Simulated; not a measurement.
# Cu2CaS2, HSE06: a self-consistent calculation at fixed positions

Program: an electronic-structure code (development build), plane waves with its own PAW datasets. The cell is strained, with displaced atoms. It was generated, and needn't be a real material.

## Input

Lengths are in Å, energies in eV and positions fractional. Keys for the starting density, mixing and convergence are left out.

```yaml
crystal:
  lattice:
    - [1.966931, 3.405954, 0.017377]
    - [-1.948966, 3.395582, 0.012636]
    - [0.007849, 0.028688, 6.466875]
  atoms:
    - { symbol: Cu, position: [0.356463, 0.383181, 0.396055], spin: 1.0 }
    - { symbol: Cu, position: [0.605276, 0.695063, 0.617042], spin: 1.0 }
    - { symbol: Ca, position: [0.038983, 0.001989, 0.984635], spin: 0.0 }
    - { symbol: S, position: [0.288408, 0.330742, 0.724309], spin: 0.0 }
    - { symbol: S, position: [0.724809, 0.702554, 0.257376], spin: 0.0 }
kpoints:
  mp_grid: { grid: [3, 3, 2], shift: [0, 0, 0] }
magnetization:
  spin_polarized: true
scf:
  occupations: { method: fermi_dirac }
hamiltonian:
  pseudopotentials: { kind: paw }
  xc: hse06
basis:
  ecutwfc: 420
```

## Result

The hybrid ran on the mesh above. Its free energy and density were then corrected to a 5×5×3 mesh, by adding the change that a PBE run showed between the two meshes.

- Free energy: -16876.1242 eV per cell, -3375.2248 eV per atom (its zero depends on the PAW datasets)
- Valence electrons: 60
- k-points at the start of the run: 10
- Spin: collinear, with every site's spin moment under 0.01 μB

Electrons near each atom are the smooth valence density's integral over a sphere (radii in Å: Cu 1.40, Ca 1.40, S 1.32). The spheres may overlap, only waves up to 11 Å⁻¹ are summed, and the values aren't ionic charges.

| Atom | Electrons |
|---|---|
| Cu 1 | 18.83 |
| Cu 2 | 18.80 |
| Ca 3 | 8.49 |
| S 4 | 5.65 |
| S 5 | 5.52 |

Long-wave Fourier components of the smooth valence density, as its integral over the cell times exp(-iG·r), in electrons:

| h k l | d, Å | Re | Im |
|---|---|---|---|
| 0 0 1 | 6.467 | -20.0 | 1.86 |
| 1 0 0 | 3.401 | -17.0 | -4.07 |
| 1 1 0 | 3.401 | -5.08 | -0.09 |
| 0 1 0 | 3.386 | -12.9 | 4.36 |
| 0 0 2 | 3.233 | 5.43 | 0.02 |
| 1 1 1 | 3.021 | 25.3 | -4.46 |
| 1 0 1 | 3.018 | 13.7 | -0.53 |
| 0 1 1 | 3.002 | 7.76 | 1.09 |
| 1 0 -1 | 3.002 | 29.0 | 3.34 |
| 1 1 -1 | 2.999 | -5.56 | -1.43 |
| 0 1 -1 | 2.997 | 28.4 | -5.54 |
| 1 1 2 | 2.354 | -18.0 | 4.97 |
| 1 0 2 | 2.351 | 19.0 | 0.34 |
| 0 1 2 | 2.341 | 22.4 | -5.13 |

This state isn't known to be the ground state.
